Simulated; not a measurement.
# O3Sn2K2, a composed functional: a self-consistent calculation at fixed positions

Program: an electronic-structure code (development build), plane waves with its own PAW datasets. The cell is strained, with displaced atoms. It was generated, and needn't be a real material.

## Input

Lengths are in Å, energies in eV and positions fractional. Keys for the starting density, mixing and convergence are left out.

```yaml
crystal:
  lattice:
    - [3.086109, 1.698671, 4.690307]
    - [-2.946175, 1.746533, 4.585026]
    - [0.111417, -3.661034, 4.715957]
  atoms:
    - { symbol: O, position: [0.000623, 0.015171, 0.486862] }
    - { symbol: O, position: [0.50532, 0.014266, 0.990547] }
    - { symbol: O, position: [0.015519, 0.479942, 0.010225] }
    - { symbol: Sn, position: [0.244852, 0.226978, 0.250653] }
    - { symbol: Sn, position: [0.776505, 0.744986, 0.754895] }
    - { symbol: K, position: [0.007307, 0.978422, 0.011913] }
    - { symbol: K, position: [0.500106, 0.485963, 0.505798] }
kpoints:
  mp_grid: { grid: [4, 4, 4], shift: [0.5, 0.0, 0.0] }
magnetization:
  spin_polarized: false
scf:
  occupations: { method: fermi_dirac, width: 0.0448 }
  lower_state_search: "off"
hamiltonian:
  pseudopotentials: { kind: paw }
  xc: { exchange: r2scan, correlation: pbesol }
total_charge: 2
basis:
  ecutwfc: 500
```

## Result

- Free energy: -16909.8211 eV per cell, -2415.6887 eV per atom (its zero depends on the PAW datasets)
- Energy extrapolated to zero smearing: -16909.8197 eV per cell
- Valence electrons: 62
- k-points at the start of the run: 32
- Spin: not polarised

Electrons near each atom are the smooth valence density's integral over a sphere (radii in Å: O 0.95, Sn 1.40, K 1.40). The spheres may overlap, only waves up to 11 Å⁻¹ are summed, and the values aren't ionic charges.

| Atom | Electrons |
|---|---|
| O 1 | 5.66 |
| O 2 | 5.63 |
| O 3 | 5.60 |
| Sn 4 | 12.34 |
| Sn 5 | 12.00 |
| K 6 | 7.81 |
| K 7 | 7.79 |

Long-wave Fourier components of the smooth valence density, as its integral over the cell times exp(-iG·r), in electrons:

| h k l | d, Å | Re | Im |
|---|---|---|---|
| 0 0 1 | 5.073 | 5.95 | -0.71 |
| 1 0 0 | 4.922 | 7.72 | -0.77 |
| 0 1 0 | 4.878 | 6.72 | -1.26 |
| 1 1 1 | 4.660 | -20.1 | 0.39 |
| 1 0 1 | 4.315 | -12.5 | -0.81 |
| 1 1 0 | 4.205 | -12.2 | 0.64 |
| 0 1 1 | 4.154 | -12.3 | -1.16 |
| 0 1 -1 | 3.103 | 22.2 | 2.76 |
| 1 0 -1 | 3.063 | 22.0 | 0.19 |
| 1 -1 0 | 3.014 | 21.6 | -2.73 |
| 1 1 2 | 2.971 | 21.2 | 0.41 |
| 2 1 1 | 2.927 | 20.7 | -0.54 |
| 1 2 1 | 2.858 | 20.3 | 4.40 |
| 1 0 2 | 2.637 | 2.33 | -1.01 |

This state isn't known to be the ground state.
